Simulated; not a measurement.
# Ag6P2O8, PBE: a self-consistent calculation at fixed positions

Program: an electronic-structure code (development build), plane waves with its own PAW datasets. The cell is disordered. It was generated, and needn't be a real material.

## Input

Lengths are in Å, energies in eV and positions fractional. Keys for the starting density, mixing and convergence are left out.

```yaml
crystal:
  lattice:
    - [5.962924, -1.532477, -0.821656]
    - [0.567595, 5.528488, 0.876862]
    - [0.110732, -1.427971, 6.884843]
  atoms:
    - { symbol: Ag, position: [0.146677, 0.181879, 0.361452] }
    - { symbol: Ag, position: [0.513367, 0.312809, 0.667796] }
    - { symbol: Ag, position: [0.252139, 0.699632, 0.26784] }
    - { symbol: Ag, position: [0.677213, 0.881989, 0.108128] }
    - { symbol: Ag, position: [0.76018, 0.396381, 0.047123] }
    - { symbol: Ag, position: [0.200603, 0.322034, 0.957979] }
    - { symbol: P, position: [0.877215, 0.756219, 0.425965] }
    - { symbol: P, position: [0.119059, 0.937972, 0.695701] }
    - { symbol: O, position: [0.544003, 0.696402, 0.515036] }
    - { symbol: O, position: [0.770984, 0.055906, 0.575096] }
    - { symbol: O, position: [0.403031, 0.995466, 0.892943] }
    - { symbol: O, position: [0.986597, 0.456048, 0.566109] }
    - { symbol: O, position: [0.854075, 0.068218, 0.840034] }
    - { symbol: O, position: [0.825183, 0.668345, 0.732184] }
    - { symbol: O, position: [0.522154, 0.078884, 0.369581] }
    - { symbol: O, position: [0.714958, 0.383465, 0.387262] }
kpoints:
  mp_grid: { grid: [3, 3, 3], shift: [0.0, 0.0, 0.5] }
magnetization:
  spin_polarized: false
scf:
  occupations: { method: fermi_dirac }
  lower_state_search: "off"
hamiltonian:
  pseudopotentials: { kind: paw }
  xc: pbe
basis:
  ecutwfc: 420
```

## Result

- Free energy: -51563.9557 eV per cell, -3222.7472 eV per atom (its zero depends on the PAW datasets)
- Energy extrapolated to zero smearing: -51563.7967 eV per cell
- Valence electrons: 172
- k-points at the start of the run: 14
- Spin: not polarised

Electrons near each atom are the smooth valence density's integral over a sphere (radii in Å: Ag 1.40, P 1.39, O 0.95). The spheres may overlap, only waves up to 11 Å⁻¹ are summed, and the values aren't ionic charges.

| Atom | Electrons |
|---|---|
| Ag 1 | 17.89 |
| Ag 2 | 17.86 |
| Ag 3 | 17.88 |
| Ag 4 | 17.88 |
| Ag 5 | 17.85 |
| Ag 6 | 17.89 |
| P 7 | 4.38 |
| P 8 | 4.12 |
| O 9 | 5.32 |
| O 10 | 5.31 |
| O 11 | 5.39 |
| O 12 | 5.31 |
| O 13 | 5.36 |
| O 14 | 5.33 |
| O 15 | 5.32 |
| O 16 | 5.33 |

Long-wave Fourier components of the smooth valence density, as its integral over the cell times exp(-iG·r), in electrons:

| h k l | d, Å | Re | Im |
|---|---|---|---|
| 0 0 1 | 7.006 | 3.12 | -13.4 |
| 1 0 0 | 6.109 | -7.25 | 6.85 |
| 0 1 0 | 5.539 | -2.90 | -25.3 |
| 1 0 -1 | 4.780 | 12.5 | 13.6 |
| 1 -1 0 | 4.501 | 2.95 | 4.76 |
| 0 1 -1 | 4.471 | -20.6 | 2.18 |
| 1 0 1 | 4.447 | -9.79 | 2.52 |
| 0 1 1 | 4.229 | 15.4 | -6.14 |
| 1 -1 -1 | 3.800 | -21.0 | -0.95 |
| 1 1 0 | 3.795 | -12.2 | -2.55 |
| 1 -1 1 | 3.774 | 15.0 | 26.0 |
| 0 0 2 | 3.503 | 8.45 | -0.03 |
| 1 1 -1 | 3.462 | 0.98 | -1.48 |
| 1 1 1 | 3.225 | -29.0 | -5.18 |

This state isn't known to be the ground state.
